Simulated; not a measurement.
# Dy5H10, PBE: a self-consistent calculation at fixed positions

Program: an electronic-structure code (development build), plane waves with its own PAW datasets. The cell is a slab in vacuum. It was generated, and needn't be a real material.

## Input

Lengths are in Å, energies in eV and positions fractional. Keys for the starting density, mixing and convergence are left out.

```yaml
crystal:
  lattice:
    - [3.756364, 0.0, 0.0]
    - [1.876671, -3.254739, 0.0]
    - [0.0, 0.0, 24.331345]
  atoms:
    - { symbol: Dy, position: [0.179269, 0.035438, 0.065769] }
    - { symbol: Dy, position: [0.533546, 0.44627, 0.203502] }
    - { symbol: Dy, position: [0.919795, 0.770177, 0.320633] }
    - { symbol: Dy, position: [0.154121, 0.154564, 0.432798] }
    - { symbol: Dy, position: [0.484366, 0.509724, 0.569337] }
    - { symbol: H, position: [0.588174, 0.403856, 0.103726] }
    - { symbol: H, position: [0.799113, 0.795637, 0.216486] }
    - { symbol: H, position: [0.147593, 0.159528, 0.371466] }
    - { symbol: H, position: [0.495563, 0.530681, 0.463661] }
    - { symbol: H, position: [0.744675, 0.855783, 0.59372] }
    - { symbol: H, position: [0.850954, 0.761043, 0.032978] }
    - { symbol: H, position: [0.142439, 0.215141, 0.15457] }
    - { symbol: H, position: [0.602248, 0.558606, 0.273923] }
    - { symbol: H, position: [0.887034, 0.788155, 0.406613] }
    - { symbol: H, position: [0.078318, 0.209639, 0.537004] }
kpoints:
  mp_grid: { grid: [6, 6, 1], shift: [0.0, 0.0, 0.0] }
magnetization:
  spin_polarized: false
scf:
  occupations: { method: fermi_dirac }
  lower_state_search: "off"
hamiltonian:
  pseudopotentials: { kind: paw }
  xc: pbe
basis:
  ecutwfc: 420
```

## Result

- Free energy: -53171.8889 eV per cell, -3544.7926 eV per atom (its zero depends on the PAW datasets)
- Energy extrapolated to zero smearing: -53170.0132 eV per cell
- Valence electrons: 110
- k-points at the start of the run: 20
- Spin: not polarised

Electrons near each atom are the smooth valence density's integral over a sphere (radii in Å: Dy 1.40, H 0.66). The spheres may overlap, only waves up to 11 Å⁻¹ are summed, and the values aren't ionic charges.

| Atom | Electrons |
|---|---|
| Dy 1 | 17.88 |
| Dy 2 | 18.01 |
| Dy 3 | 17.92 |
| Dy 4 | 18.25 |
| Dy 5 | 17.89 |
| H 6 | 0.67 |
| H 7 | 0.70 |
| H 8 | 0.88 |
| H 9 | 0.67 |
| H 10 | 0.69 |
| H 11 | 0.67 |
| H 12 | 0.65 |
| H 13 | 0.74 |
| H 14 | 0.71 |
| H 15 | 0.67 |

Long-wave Fourier components of the smooth valence density, as the integral over the cell of the density times exp(-iG·r), in electrons:

| h k l | d, Å | Re | Im |
|---|---|---|---|
| 0 0 1 | 24.331 | -22.6 | -48.9 |
| 0 0 2 | 12.166 | 11.5 | -11.6 |
| 0 0 3 | 8.110 | -1.76 | -1.75 |
| 0 0 4 | 6.083 | -3.82 | -18.8 |
| 0 0 5 | 4.866 | 14.7 | -6.98 |
| 0 0 6 | 4.055 | -23.0 | -17.2 |
| 0 0 7 | 3.476 | 3.11 | -24.4 |
| 0 1 0 | 3.255 | -4.08 | -3.52 |
| 1 0 0 | 3.254 | -0.41 | -13.0 |
| 1 1 0 | 3.253 | 18.5 | -11.7 |
| 0 1 1 | 3.226 | 13.9 | -2.79 |
| 0 1 -1 | 3.226 | 10.5 | 2.16 |
| 1 0 1 | 3.225 | 1.44 | -10.4 |
| 1 0 -1 | 3.225 | 0.99 | 7.79 |

This state isn't known to be the ground state. Spin polarisation was switched off, and a magnetic state may lie much lower.
